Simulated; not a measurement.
# Ni4ZrBi, PBE: a self-consistent calculation at fixed positions

Program: an electronic-structure code (development build), plane waves with its own PAW datasets. The cell is a known structure type with other elements put in, then strained and with its atoms displaced. It was generated, and needn't be a real material.

## Input

Lengths are in Å, energies in eV and positions fractional. Keys for the starting density, mixing and convergence are left out.

```yaml
crystal:
  lattice:
    - [0.002206, 3.766723, 3.743763]
    - [3.770994, -0.012762, 3.758731]
    - [3.760208, 3.770905, -0.001976]
  atoms:
    - { symbol: Ni, position: [0.591453, 0.665721, 0.60806] }
    - { symbol: Ni, position: [0.170285, 0.585024, 0.593111] }
    - { symbol: Ni, position: [0.629393, 0.644498, 0.109154] }
    - { symbol: Ni, position: [0.655141, 0.09775, 0.623769] }
    - { symbol: Zr, position: [0.04613, 0.974288, 0.004469] }
    - { symbol: Bi, position: [0.205935, 0.244061, 0.270882] }
kpoints:
  mp_grid: { grid: [4, 4, 4], shift: [0.5, 0.0, 0.0] }
magnetization:
  spin_polarized: false
scf:
  occupations: { method: fermi_dirac }
  lower_state_search: "off"
hamiltonian:
  pseudopotentials: { kind: paw }
  xc: pbe
basis:
  ecutwfc: 420
```

## Result

- Free energy: -39939.0581 eV per cell, -6656.5097 eV per atom (its zero depends on the PAW datasets)
- Energy extrapolated to zero smearing: -39938.9346 eV per cell
- Valence electrons: 99
- k-points at the start of the run: 32
- Spin: not polarised

Electrons near each atom are the smooth valence density's integral over a sphere (radii in Å: Ni 1.38, Zr 1.40, Bi 1.40). The spheres may overlap, only waves up to 11 Å⁻¹ are summed, and the values aren't ionic charges.

| Atom | Electrons |
|---|---|
| Ni 1 | 17.45 |
| Ni 2 | 17.45 |
| Ni 3 | 17.44 |
| Ni 4 | 17.45 |
| Zr 5 | 9.82 |
| Bi 6 | 12.81 |

Long-wave Fourier components of the smooth valence density, as its integral over the cell times exp(-iG·r), in electrons:

| h k l | d, Å | Re | Im |
|---|---|---|---|
| 0 1 0 | 4.361 | -9.67 | 15.4 |
| 0 0 1 | 4.344 | -17.4 | 8.67 |
| 1 1 1 | 4.341 | -15.3 | -13.2 |
| 1 0 0 | 4.338 | -14.4 | 6.38 |
| 1 0 1 | 3.775 | -0.52 | -2.85 |
| 0 1 1 | 3.764 | -0.44 | 3.33 |
| 1 1 0 | 3.752 | -4.11 | -3.77 |
| 1 -1 0 | 2.669 | 12.4 | 17.5 |
| 0 1 -1 | 2.667 | 11.3 | -1.06 |
| 1 1 2 | 2.663 | 11.0 | 1.23 |
| 1 2 1 | 2.662 | 10.8 | 4.93 |
| 2 1 1 | 2.655 | 10.9 | -4.63 |
| 1 0 -1 | 2.653 | 12.3 | 7.78 |
| 1 -1 1 | 2.280 | 12.3 | -32.3 |

This state isn't known to be the ground state.
